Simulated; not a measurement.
# U2B6Re2, PBE: a self-consistent calculation at fixed positions

Program: an electronic-structure code (development build), plane waves with its own PAW datasets. The cell matches entry 1510951 of the Crystallography Open Database, at 1.018 times its volume per atom.

## Input

Lengths are in Å, energies in eV and positions fractional. Keys for the starting density, mixing and convergence are left out.

```yaml
crystal:
  lattice:
    - [5.11345, 0.0, 0.0]
    - [-2.556725, 4.42838, 0.0]
    - [0.0, 0.0, 5.125522]
  atoms:
    - { symbol: U, position: [0.3333, 0.6667, 0.25] }
    - { symbol: U, position: [0.6666, 0.3333, 0.75] }
    - { symbol: B, position: [0.774, 0.548, 0.25] }
    - { symbol: B, position: [0.226, 0.774, 0.75] }
    - { symbol: B, position: [0.452, 0.226, 0.25] }
    - { symbol: B, position: [0.226, 0.452, 0.75] }
    - { symbol: B, position: [0.774, 0.226, 0.25] }
    - { symbol: B, position: [0.548, 0.774, 0.75] }
    - { symbol: Re, position: [0.0, 0.0, 0.0] }
    - { symbol: Re, position: [0.0, 0.0, 0.5] }
kpoints:
  mp_grid: { grid: [4, 4, 4], shift: [0.0, 0.0, 0.5] }
magnetization:
  spin_polarized: false
scf:
  occupations: { method: fermi_dirac }
  lower_state_search: "off"
hamiltonian:
  pseudopotentials: { kind: paw }
  xc: pbe
basis:
  ecutwfc: 420
```

## Result

- Free energy: -50858.0212 eV per cell, -5085.8021 eV per atom (its zero depends on the PAW datasets)
- Energy extrapolated to zero smearing: -50857.9180 eV per cell
- Valence electrons: 76
- k-points at the start of the run: 14
- Spin: not polarised

Electrons near each atom are the smooth valence density's integral over a sphere (radii in Å: U 1.40, B 1.15, Re 1.40). The spheres may overlap, only waves up to 11 Å⁻¹ are summed, and the values aren't ionic charges.

| Atom | Electrons |
|---|---|
| U 1 | 11.01 |
| U 2 | 11.01 |
| B 3 | 3.41 |
| B 4 | 3.41 |
| B 5 | 3.41 |
| B 6 | 3.41 |
| B 7 | 3.41 |
| B 8 | 3.41 |
| Re 9 | 13.92 |
| Re 10 | 13.92 |

Long-wave Fourier components of the smooth valence density, as the integral over the cell of the density times exp(-iG·r), in electrons:

| h k l | d, Å | Re | Im |
|---|---|---|---|
| 0 1 0 | 4.428 | 10.7 | 0.00 |
| 1 0 0 | 4.428 | 10.7 | 0.00 |
| 1 -1 0 | 4.428 | 10.7 | 0.00 |
| 0 1 1 | 3.351 | 5.57 | 0.00 |
| 0 1 -1 | 3.351 | -5.57 | 0.00 |
| 1 0 1 | 3.351 | -5.57 | 0.00 |
| 1 0 -1 | 3.351 | 5.57 | 0.00 |
| 1 -1 1 | 3.351 | 5.57 | 0.00 |
| 1 -1 -1 | 3.351 | -5.57 | 0.00 |
| 0 0 2 | 2.563 | -0.83 | 0.00 |
| 1 1 0 | 2.557 | 21.5 | 0.00 |
| 1 -2 0 | 2.557 | 21.5 | 0.00 |
| 2 -1 0 | 2.557 | 21.5 | 0.00 |
| 0 1 2 | 2.218 | 14.6 | 0.00 |

This state isn't known to be the ground state.
